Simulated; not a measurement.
# Sn3Ag3Lu3, a composed functional: a self-consistent calculation at fixed positions

Program: an electronic-structure code (development build), plane waves with its own PAW datasets. The cell is a known structure type with other elements put in, then strained and with its atoms displaced. It was generated, and needn't be a real material.

## Input

Lengths are in Å, energies in eV and positions fractional. Keys for the starting density, mixing and convergence are left out.

```yaml
crystal:
  lattice:
    - [3.684487, 6.44417, -0.046419]
    - [-3.635633, 6.415964, 0.073898]
    - [-0.071049, 0.009369, 4.30444]
  atoms:
    - { symbol: Sn, position: [0.00657, 0.00069, 0.002512] }
    - { symbol: Ag, position: [0.248886, 0.757894, 0.497829] }
    - { symbol: Ag, position: [0.75643, 0.998884, 0.50335] }
    - { symbol: Ag, position: [0.007686, 0.251126, 0.506766] }
    - { symbol: Lu, position: [0.578105, 0.422243, 0.007739] }
    - { symbol: Lu, position: [0.41972, 0.003046, 0.005826] }
    - { symbol: Lu, position: [0.002521, 0.581759, 0.002316] }
    - { symbol: Sn, position: [0.333184, 0.334431, 0.505035] }
    - { symbol: Sn, position: [0.666759, 0.671538, 0.498923] }
kpoints:
  mp_grid: { grid: [3, 3, 4], shift: [0.5, 0.0, 0.0] }
magnetization:
  spin_polarized: false
scf:
  occupations: { method: fermi_dirac, width: 0.0495 }
  lower_state_search: "off"
hamiltonian:
  pseudopotentials: { kind: paw }
  xc:
    exchange: { pbe: { weight: 1.0, kappa: 1.287, mu: 0.1465 } }
    correlation: { pbe: { weight: 1.0, beta: 0.0527 } }
basis:
  ecutwfc: 420
```

## Result

- Free energy: -84469.9632 eV per cell, -9385.5515 eV per atom (its zero depends on the PAW datasets)
- Energy extrapolated to zero smearing: -84469.9547 eV per cell
- Valence electrons: 174
- k-points at the start of the run: 19
- Spin: not polarised

Electrons near each atom are the smooth valence density's integral over a sphere (radii in Å: Sn 1.40, Ag 1.40, Lu 1.40). The spheres may overlap, only waves up to 11 Å⁻¹ are summed, and the values aren't ionic charges.

| Atom | Electrons |
|---|---|
| Sn 1 | 12.44 |
| Ag 2 | 18.14 |
| Ag 3 | 18.11 |
| Ag 4 | 18.13 |
| Lu 5 | 22.79 |
| Lu 6 | 22.82 |
| Lu 7 | 22.81 |
| Sn 8 | 12.51 |
| Sn 9 | 12.50 |

Long-wave Fourier components of the smooth valence density, as the integral over the cell of the density times exp(-iG·r), in electrons:

| h k l | d, Å | Re | Im |
|---|---|---|---|
| 1 1 0 | 6.430 | -0.36 | -0.22 |
| 1 0 0 | 6.381 | 0.90 | -1.98 |
| 0 1 0 | 6.338 | 1.16 | 0.34 |
| 0 0 1 | 4.303 | 4.11 | -1.16 |
| 2 1 0 | 3.711 | -10.1 | 6.08 |
| 1 2 0 | 3.686 | -8.08 | -5.59 |
| 1 -1 0 | 3.659 | -6.88 | -6.55 |
| 1 0 -1 | 3.612 | -10.2 | -1.72 |
| 0 1 1 | 3.612 | -9.48 | 0.12 |
| 1 1 1 | 3.583 | -9.08 | 0.11 |
| 1 1 -1 | 3.568 | -8.66 | 1.20 |
| 1 0 1 | 3.524 | -10.2 | 1.25 |
| 0 1 -1 | 3.510 | -11.0 | -0.62 |
| 2 2 0 | 3.215 | 23.6 | -0.16 |

This state isn't known to be the ground state.
